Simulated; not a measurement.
# BeK3As2, PBE: a self-consistent calculation at fixed positions

Program: an electronic-structure code (development build), plane waves with its own PAW datasets. The cell is a crystal's, with a point defect. It was generated, and needn't be a real material.

## Input

Lengths are in Å, energies in eV and positions fractional. Keys for the starting density, mixing and convergence are left out.

```yaml
crystal:
  lattice:
    - [2.818855, 4.724008, 0.034114]
    - [-2.795015, 4.710245, 0.091648]
    - [-0.095046, -3.034826, 8.422395]
  atoms:
    - { symbol: Be, position: [0.019462, 0.996476, 0.996691] }
    - { symbol: K, position: [0.39244, 0.372408, 0.128934] }
    - { symbol: K, position: [0.633028, 0.623848, 0.861216] }
    - { symbol: As, position: [0.120843, 0.064636, 0.237041] }
    - { symbol: As, position: [0.912159, 0.934311, 0.75258] }
    - { symbol: K, position: [0.774534, 0.83374, 0.383046] }
kpoints:
  mp_grid: { grid: [4, 4, 2], shift: [0.0, 0.0, 0.5] }
magnetization:
  spin_polarized: false
scf:
  occupations: { method: fermi_dirac }
  lower_state_search: "off"
hamiltonian:
  pseudopotentials: { kind: paw }
  xc: pbe
basis:
  ecutwfc: 420
```

## Result

- Free energy: -14419.4719 eV per cell, -2403.2453 eV per atom (its zero depends on the PAW datasets)
- Energy extrapolated to zero smearing: -14419.3912 eV per cell
- Valence electrons: 59
- k-points at the start of the run: 16
- Spin: not polarised

Electrons near each atom are the smooth valence density's integral over a sphere (radii in Å: Be 1.31, K 1.40, As 1.40). The spheres may overlap, only waves up to 11 Å⁻¹ are summed, and the values aren't ionic charges.

| Atom | Electrons |
|---|---|
| Be 1 | 2.17 |
| K 2 | 7.85 |
| K 3 | 7.84 |
| As 4 | 14.09 |
| As 5 | 14.00 |
| K 6 | 7.84 |

Long-wave Fourier components of the smooth valence density, as its integral over the cell times exp(-iG·r), in electrons:

| h k l | d, Å | Re | Im |
|---|---|---|---|
| 0 0 1 | 8.461 | 7.91 | -5.00 |
| 0 1 0 | 4.755 | 18.6 | 5.82 |
| 1 0 0 | 4.746 | 12.6 | 5.16 |
| 1 1 -1 | 4.615 | 15.1 | -8.75 |
| 1 0 -1 | 4.524 | 12.4 | -6.52 |
| 1 1 0 | 4.459 | 8.31 | 2.74 |
| 0 1 -1 | 4.454 | 6.63 | -2.28 |
| 0 0 2 | 4.230 | -24.0 | 4.68 |
| 0 1 1 | 3.893 | -18.2 | -6.81 |
| 1 0 1 | 3.838 | -21.1 | -3.63 |
| 1 1 -2 | 3.738 | -16.6 | 7.93 |
| 1 0 -2 | 3.509 | -0.77 | 1.08 |
| 1 1 1 | 3.502 | -3.55 | 1.16 |
| 0 1 -2 | 3.439 | -4.34 | -1.58 |

This state isn't known to be the ground state.
